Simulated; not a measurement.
# Br8Hf2, PBE: a self-consistent calculation at fixed positions

Program: an electronic-structure code (development build), plane waves with its own PAW datasets. The cell is a known structure type with other elements put in, at an estimated volume. It was generated, and needn't be a real material.

## Input

Lengths are in Å, energies in eV and positions fractional. Keys for the starting density, mixing and convergence are left out.

```yaml
crystal:
  lattice:
    - [-4.40239, 4.40239, 3.969835]
    - [4.40239, -4.40239, 3.969835]
    - [4.40239, 4.40239, -3.969835]
  atoms:
    - { symbol: Br, position: [0.361, 0.804, 0.557] }
    - { symbol: Br, position: [0.804, 0.747, 0.443] }
    - { symbol: Br, position: [0.747, 0.804, 0.943] }
    - { symbol: Br, position: [0.804, 0.361, 0.057] }
    - { symbol: Br, position: [0.639, 0.196, 0.443] }
    - { symbol: Br, position: [0.196, 0.639, 0.943] }
    - { symbol: Br, position: [0.253, 0.196, 0.057] }
    - { symbol: Br, position: [0.196, 0.253, 0.557] }
    - { symbol: Hf, position: [0.125, 0.875, 0.25] }
    - { symbol: Hf, position: [0.875, 0.125, 0.75] }
kpoints:
  mp_grid: { grid: [3, 3, 3], shift: [0.5, 0.5, 0.5] }
magnetization:
  spin_polarized: false
scf:
  occupations: { method: fermi_dirac }
  lower_state_search: "off"
hamiltonian:
  pseudopotentials: { kind: paw }
  xc: pbe
basis:
  ecutwfc: 420
```

## Result

- Free energy: -53719.8831 eV per cell, -5371.9883 eV per atom (its zero depends on the PAW datasets)
- Energy extrapolated to zero smearing: -53719.8830 eV per cell
- Valence electrons: 108
- k-points at the start of the run: 6
- Spin: not polarised

Electrons near each atom are the smooth valence density's integral over a sphere (radii in Å: Br 1.40, Hf 1.40). The spheres may overlap, only waves up to 11 Å⁻¹ are summed, and the values aren't ionic charges.

| Atom | Electrons |
|---|---|
| Br 1 | 6.05 |
| Br 2 | 6.05 |
| Br 3 | 6.05 |
| Br 4 | 6.05 |
| Br 5 | 6.05 |
| Br 6 | 6.05 |
| Br 7 | 6.05 |
| Br 8 | 6.05 |
| Hf 9 | 23.51 |
| Hf 10 | 23.51 |

Long-wave Fourier components of the smooth valence density, as the integral over the cell of the density times exp(-iG·r), in electrons:

| h k l | d, Å | Re | Im |
|---|---|---|---|
| 0 1 0 | 5.896 | 32.1 | 0.00 |
| 0 1 -1 | 5.896 | -32.1 | 0.00 |
| 1 0 0 | 5.896 | 32.1 | 0.00 |
| 1 0 -1 | 5.896 | 32.1 | 0.00 |
| 1 -1 1 | 4.402 | -45.7 | 0.00 |
| 1 -1 -1 | 4.402 | 45.7 | 0.00 |
| 0 1 1 | 3.528 | 18.1 | 0.00 |
| 0 1 -2 | 3.528 | -18.1 | 0.00 |
| 1 0 1 | 3.528 | -18.1 | 0.00 |
| 1 0 -2 | 3.528 | -18.1 | 0.00 |
| 1 -2 0 | 3.528 | -18.1 | 0.00 |
| 1 -2 1 | 3.528 | -18.1 | 0.00 |
| 2 -1 0 | 3.528 | -18.1 | 0.00 |
| 2 -1 -1 | 3.528 | 18.1 | 0.00 |

This state isn't known to be the ground state.
